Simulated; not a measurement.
# Cr3N3, r2SCAN +U: a self-consistent calculation at fixed positions

Program: an electronic-structure code (development build), plane waves with its own PAW datasets. The cell is a slab in vacuum. It was generated, and needn't be a real material.

## Input

Lengths are in Å, energies in eV and positions fractional. Keys for the starting density, mixing and convergence are left out.

```yaml
crystal:
  lattice:
    - [2.943675, 0.0, 0.0]
    - [1.48837, 2.610838, 0.0]
    - [0.0, 0.0, 23.0976687]
  atoms:
    - { symbol: Cr, position: [0.258386, 0.24699, 0.42027953], spin: 3.0 }
    - { symbol: Cr, position: [0.615865, 0.536988, 0.52860622], spin: 3.0 }
    - { symbol: Cr, position: [0.925674, 0.893692, 0.63199749], spin: 3.0 }
    - { symbol: "N", position: [0.59591, 0.57805, 0.36800251], spin: 0.0 }
    - { symbol: "N", position: [0.959171, 0.877909, 0.47285677], spin: 0.0 }
    - { symbol: "N", position: [0.262948, 0.203162, 0.57936942], spin: 0.0 }
kpoints:
  mp_grid: { grid: [7, 7, 1], shift: [0.0, 0.0, 0.0] }
magnetization:
  spin_polarized: true
scf:
  occupations: { method: fermi_dirac, width: 0.0135 }
hamiltonian:
  pseudopotentials: { kind: paw }
  xc: r2scan
  hubbard:
    projectors: all-electron-ortho-atomic
    sites: [{ species: Cr, l: d, u_eff: 6.39 }]
efield:
  axis: 3
  dipole_correction: true
basis:
  ecutwfc: 500
```

## Result

- Free energy: -11292.5664 eV per cell, -1882.0944 eV per atom (its zero depends on the PAW datasets)
- Energy extrapolated to zero smearing: -11292.5662 eV per cell
- Valence electrons: 57
- k-points at the start of the run: 25
- Spin: collinear
- Total spin moment of the cell: about 9.0 μB

Electrons near each atom are the smooth valence density's integral over a sphere (radii in Å: Cr 1.40, N 1.02). The spheres may overlap, only waves up to 11 Å⁻¹ are summed, and the values aren't ionic charges. The spin moments are the program's own, from other spheres that don't overlap.

| Atom | Electrons | Spin moment, μB |
|---|---|---|
| Cr 1 | 13.72 | 2.82 |
| Cr 2 | 13.76 | 2.84 |
| Cr 3 | 13.39 | 3.38 |
| N 4 | 4.54 | -1.35 |
| N 5 | 5.01 | -0.47 |
| N 6 | 5.05 | -0.45 |

Long-wave Fourier components of the smooth valence density, as its integral over the cell times exp(-iG·r), in electrons:

| h k l | d, Å | Re | Im |
|---|---|---|---|
| 0 0 1 | 23.098 | -47.8 | 3.89 |
| 0 0 2 | 11.549 | 25.6 | -4.46 |
| 0 0 3 | 7.699 | -2.44 | 1.21 |
| 0 0 4 | 5.774 | -10.8 | 3.07 |
| 0 0 5 | 4.620 | 11.2 | -4.63 |
| 0 0 6 | 3.850 | -3.64 | 1.50 |
| 0 0 7 | 3.300 | -3.73 | 5.23 |
| 0 0 8 | 2.887 | 5.54 | -12.2 |
| 0 1 0 | 2.611 | -0.79 | -0.65 |
| 0 1 1 | 2.594 | -3.36 | 6.76 |
| 0 1 -1 | 2.594 | 7.71 | -3.83 |
| 1 1 0 | 2.571 | -0.05 | 0.54 |
| 0 0 9 | 2.566 | -1.78 | 15.8 |
| 1 0 0 | 2.557 | 1.24 | 0.39 |

This state isn't known to be the ground state.
